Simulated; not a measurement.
# Si4TmPt4, r2SCAN: a self-consistent calculation at fixed positions

Program: an electronic-structure code (development build), plane waves with its own PAW datasets. The cell is a crystal's, with a point defect. It was generated, and needn't be a real material.

## Input

Lengths are in Å, energies in eV and positions fractional. Keys for the starting density, mixing and convergence are left out.

```yaml
crystal:
  lattice:
    - [-1.959224, 6.318898, 4.966243]
    - [4.048549, 0.082122, -0.048768]
    - [2.123469, 2.016967, -4.784939]
  atoms:
    - { symbol: Si, position: [0.197928, 0.344132, 0.479897] }
    - { symbol: Si, position: [0.668139, 0.358166, 0.940911] }
    - { symbol: Si, position: [0.289733, 0.556089, 0.090746] }
    - { symbol: Si, position: [0.785217, 0.712857, 0.508303] }
    - { symbol: Tm, position: [0.488225, 0.981678, 0.497615] }
    - { symbol: Pt, position: [0.13794, 0.84512, 0.607153] }
    - { symbol: Pt, position: [0.636214, 0.779045, 0.1259] }
    - { symbol: Pt, position: [0.367332, 0.256691, 0.864069] }
    - { symbol: Pt, position: [0.857683, 0.206033, 0.39265] }
kpoints:
  mp_grid: { grid: [3, 5, 4], shift: [0.5, 0.5, 0.5] }
magnetization:
  spin_polarized: false
scf:
  occupations: { method: methfessel_paxton, width: 0.1366 }
  lower_state_search: standard
hamiltonian:
  pseudopotentials: { kind: paw }
  xc: r2scan
basis:
  ecutwfc: 500
```

## Result

- Free energy: -65623.8222 eV per cell, -7291.5358 eV per atom (its zero depends on the PAW datasets)
- Energy extrapolated to zero smearing: -65623.8188 eV per cell
- Valence electrons: 111
- k-points at the start of the run: 30
- Spin: not polarised

Electrons near each atom are the smooth valence density's integral over a sphere (radii in Å: Si 1.40, Tm 1.40, Pt 1.40). The spheres may overlap, only waves up to 11 Å⁻¹ are summed, and the values aren't ionic charges.

| Atom | Electrons |
|---|---|
| Si 1 | 5.71 |
| Si 2 | 4.21 |
| Si 3 | 3.62 |
| Si 4 | 5.70 |
| Tm 5 | 20.96 |
| Pt 6 | 17.60 |
| Pt 7 | 17.68 |
| Pt 8 | 17.57 |
| Pt 9 | 17.61 |

Long-wave Fourier components of the smooth valence density, as its integral over the cell times exp(-iG·r), in electrons:

| h k l | d, Å | Re | Im |
|---|---|---|---|
| 1 0 0 | 7.766 | -22.8 | -1.29 |
| 0 0 1 | 4.968 | -23.1 | -0.30 |
| 1 0 -1 | 4.801 | -38.9 | 2.14 |
| 2 0 0 | 3.883 | 3.80 | 1.55 |
| 1 -1 -1 | 3.762 | 5.39 | -2.62 |
| 1 0 1 | 3.758 | 15.9 | 1.46 |
| 0 1 0 | 3.694 | 26.2 | -0.43 |
| 0 1 1 | 3.634 | -20.4 | -0.66 |
| 2 0 -1 | 3.549 | -12.3 | -4.39 |
| 1 -1 0 | 3.494 | -8.41 | 1.32 |
| 1 1 0 | 3.198 | -12.5 | -2.86 |
| 2 -1 -1 | 3.183 | -18.5 | 1.12 |
| 1 1 1 | 2.962 | -21.1 | 8.51 |
| 2 -1 0 | 2.844 | -21.9 | -4.74 |

This state isn't known to be the ground state.
